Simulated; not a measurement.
# In2W4, a composed functional: a self-consistent calculation at fixed positions

Program: an electronic-structure code (development build), plane waves with its own PAW datasets. The cell is a known structure type with other elements put in, then strained and with its atoms displaced. It was generated, and needn't be a real material.

## Input

Lengths are in Å, energies in eV and positions fractional. Keys for the starting density, mixing and convergence are left out.

```yaml
crystal:
  lattice:
    - [-3.298253, 3.176303, 2.64648]
    - [3.295099, -3.254167, 2.734167]
    - [3.196113, 3.152027, -2.737869]
  atoms:
    - { symbol: In, position: [0.243803, 0.276318, 0.007649] }
    - { symbol: In, position: [0.721715, 0.694644, 0.971911] }
    - { symbol: W, position: [0.712253, 0.143996, 0.818638] }
    - { symbol: W, position: [0.174314, 0.382632, 0.49894] }
    - { symbol: W, position: [0.313163, 0.835023, 0.166313] }
    - { symbol: W, position: [0.861986, 0.681295, 0.495752] }
kpoints:
  mp_grid: { grid: [5, 4, 4], shift: [0.0, 0.0, 0.5] }
magnetization:
  spin_polarized: false
scf:
  occupations: { method: fermi_dirac, width: 0.0107 }
  lower_state_search: "off"
hamiltonian:
  pseudopotentials: { kind: paw }
  xc: { exchange: r2scan, correlation: pbesol }
basis:
  ecutwfc: 500
```

## Result

- Free energy: -52871.0424 eV per cell, -8811.8404 eV per atom (its zero depends on the PAW datasets)
- Energy extrapolated to zero smearing: -52871.0418 eV per cell
- Valence electrons: 82
- k-points at the start of the run: 40
- Spin: not polarised

Electrons near each atom are the smooth valence density's integral over a sphere (radii in Å: In 1.40, W 1.40). The spheres may overlap, only waves up to 11 Å⁻¹ are summed, and the values aren't ionic charges.

| Atom | Electrons |
|---|---|
| In 1 | 12.34 |
| In 2 | 12.22 |
| W 3 | 12.34 |
| W 4 | 12.26 |
| W 5 | 12.20 |
| W 6 | 12.22 |

Long-wave Fourier components of the smooth valence density, as its integral over the cell times exp(-iG·r), in electrons:

| h k l | d, Å | Re | Im |
|---|---|---|---|
| 1 -1 0 | 4.603 | 6.92 | 3.90 |
| 0 0 1 | 4.458 | 8.47 | 1.38 |
| 0 1 -1 | 4.157 | -0.83 | -2.75 |
| 1 0 -1 | 4.145 | 3.50 | -0.27 |
| 0 1 0 | 4.137 | -5.16 | 2.62 |
| 1 0 0 | 4.040 | 3.41 | -0.88 |
| 1 -1 -1 | 3.244 | 7.22 | -0.48 |
| 1 -1 1 | 3.162 | -0.30 | 1.80 |
| 1 1 -1 | 2.689 | 11.2 | -6.74 |
| 1 -2 0 | 2.582 | -25.7 | -0.90 |
| 1 -2 1 | 2.566 | 8.98 | 3.06 |
| 2 -1 -1 | 2.557 | -18.4 | 3.51 |
| 1 0 -2 | 2.534 | 19.6 | -2.99 |
| 0 1 -2 | 2.516 | -18.4 | 1.85 |

This state isn't known to be the ground state.
